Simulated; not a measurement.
# Ni4Sb4, LDA: a self-consistent calculation at fixed positions

Program: an electronic-structure code (development build), plane waves with its own PAW datasets. The cell is strained, with displaced atoms. It was generated, and needn't be a real material.

## Input

Lengths are in Å, energies in eV and positions fractional. Keys for the starting density, mixing and convergence are left out.

```yaml
crystal:
  lattice:
    - [5.885469, 3.392198, -0.000288]
    - [-1.93864, 3.352043, 0.023775]
    - [-0.015683, 0.02673, 5.00694]
  atoms:
    - { symbol: Ni, position: [0.00579, 0.020613, 0.989223] }
    - { symbol: Ni, position: [0.525347, 0.565329, 0.972571] }
    - { symbol: Ni, position: [0.969054, 0.010099, 0.504499] }
    - { symbol: Ni, position: [0.47744, 0.513051, 0.513936] }
    - { symbol: Sb, position: [0.152215, 0.55943, 0.25876] }
    - { symbol: Sb, position: [0.668902, 0.026958, 0.269409] }
    - { symbol: Sb, position: [0.308099, 0.037855, 0.769649] }
    - { symbol: Sb, position: [0.833063, 0.464905, 0.763708] }
kpoints:
  mp_grid: { grid: [3, 5, 4], shift: [0.5, 0.5, 0.5] }
magnetization:
  spin_polarized: false
scf:
  occupations: { method: gaussian, width: 0.059 }
  lower_state_search: "off"
hamiltonian:
  pseudopotentials: { kind: paw }
  xc: lda
basis:
  ecutwfc: 420
```

## Result

- Free energy: -48438.3819 eV per cell, -6054.7977 eV per atom (its zero depends on the PAW datasets)
- Energy extrapolated to zero smearing: -48438.3790 eV per cell
- Valence electrons: 132
- k-points at the start of the run: 30
- Spin: not polarised

Electrons near each atom are the smooth valence density's integral over a sphere (radii in Å: Ni 1.38, Sb 1.40). The spheres may overlap, only waves up to 11 Å⁻¹ are summed, and the values aren't ionic charges.

| Atom | Electrons |
|---|---|
| Ni 1 | 18.26 |
| Ni 2 | 17.99 |
| Ni 3 | 18.21 |
| Ni 4 | 17.93 |
| Sb 5 | 13.30 |
| Sb 6 | 13.33 |
| Sb 7 | 13.36 |
| Sb 8 | 13.44 |

Long-wave Fourier components of the smooth valence density, as its integral over the cell times exp(-iG·r), in electrons:

| h k l | d, Å | Re | Im |
|---|---|---|---|
| 1 0 0 | 6.793 | 3.08 | 2.81 |
| 0 0 1 | 5.007 | 0.18 | 5.72 |
| 1 0 -1 | 4.030 | -0.21 | 1.84 |
| 1 0 1 | 4.030 | 1.69 | -1.98 |
| 0 1 0 | 3.872 | 1.71 | 1.62 |
| 2 0 0 | 3.397 | 34.7 | 1.37 |
| 1 -1 0 | 3.366 | 34.2 | 7.90 |
| 1 1 0 | 3.362 | 40.9 | -6.08 |
| 0 1 1 | 3.081 | 5.78 | 0.41 |
| 0 1 -1 | 3.045 | -4.08 | 5.53 |
| 2 0 -1 | 2.811 | 27.6 | -12.5 |
| 2 0 1 | 2.811 | -27.2 | -9.92 |
| 1 -1 -1 | 2.808 | -23.9 | -14.5 |
| 1 1 1 | 2.805 | 29.4 | -12.8 |

This state isn't known to be the ground state.
